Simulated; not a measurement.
# Ca2H2Br2, PBE: a self-consistent calculation at fixed positions

Program: an electronic-structure code (development build), plane waves with its own PAW datasets. The cell is strained, with displaced atoms. It was generated, and needn't be a real material.

## Input

Lengths are in Å, energies in eV and positions fractional. Keys for the starting density, mixing and convergence are left out.

```yaml
crystal:
  lattice:
    - [3.870179, -0.007692, -0.007591]
    - [-0.007692, 3.860896, 0.004322]
    - [-0.015566, 0.008862, 7.920969]
  atoms:
    - { symbol: Ca, position: [0.038511, 0.506046, 0.148137] }
    - { symbol: Ca, position: [0.523659, 0.987948, 0.854698] }
    - { symbol: H, position: [0.984546, 0.020141, 0.01097] }
    - { symbol: H, position: [0.507895, 0.400073, 0.013785] }
    - { symbol: Br, position: [0.961071, 0.550489, 0.651671] }
    - { symbol: Br, position: [0.50726, 0.023373, 0.31296] }
kpoints:
  mp_grid: { grid: [5, 5, 3], shift: [0.5, 0.0, 0.0] }
magnetization:
  spin_polarized: false
scf:
  occupations: { method: fermi_dirac }
  lower_state_search: "off"
hamiltonian:
  pseudopotentials: { kind: paw }
  xc: pbe
basis:
  ecutwfc: 420
```

## Result

- Free energy: -9239.2809 eV per cell, -1539.8801 eV per atom (its zero depends on the PAW datasets)
- Energy extrapolated to zero smearing: -9239.2809 eV per cell
- Valence electrons: 36
- k-points at the start of the run: 38
- Spin: not polarised

Electrons near each atom are the smooth valence density's integral over a sphere (radii in Å: Ca 1.40, H 0.66, Br 1.40). The spheres may overlap, only waves up to 11 Å⁻¹ are summed, and the values aren't ionic charges.

| Atom | Electrons |
|---|---|
| Ca 1 | 8.48 |
| Ca 2 | 8.45 |
| H 3 | 0.69 |
| H 4 | 0.69 |
| Br 5 | 6.09 |
| Br 6 | 6.12 |

Long-wave Fourier components of the smooth valence density, as its integral over the cell times exp(-iG·r), in electrons:

| h k l | d, Å | Re | Im |
|---|---|---|---|
| 0 0 1 | 7.921 | 6.73 | -0.92 |
| 0 0 2 | 3.961 | -6.21 | -1.26 |
| 1 0 0 | 3.870 | -0.24 | 0.73 |
| 0 1 0 | 3.861 | 0.31 | 0.80 |
| 1 0 -1 | 3.483 | 1.75 | 2.64 |
| 0 1 1 | 3.474 | -0.86 | 3.05 |
| 1 0 1 | 3.472 | -3.33 | -4.20 |
| 0 1 -1 | 3.467 | 2.54 | -4.39 |
| 1 0 -2 | 2.773 | 2.24 | 13.9 |
| 0 1 2 | 2.768 | 0.10 | 13.3 |
| 1 0 2 | 2.763 | -0.70 | -13.8 |
| 0 1 -2 | 2.761 | -1.29 | -14.7 |
| 1 -1 0 | 2.739 | -13.1 | 0.40 |
| 1 1 0 | 2.728 | -13.3 | 2.80 |

This state isn't known to be the ground state.
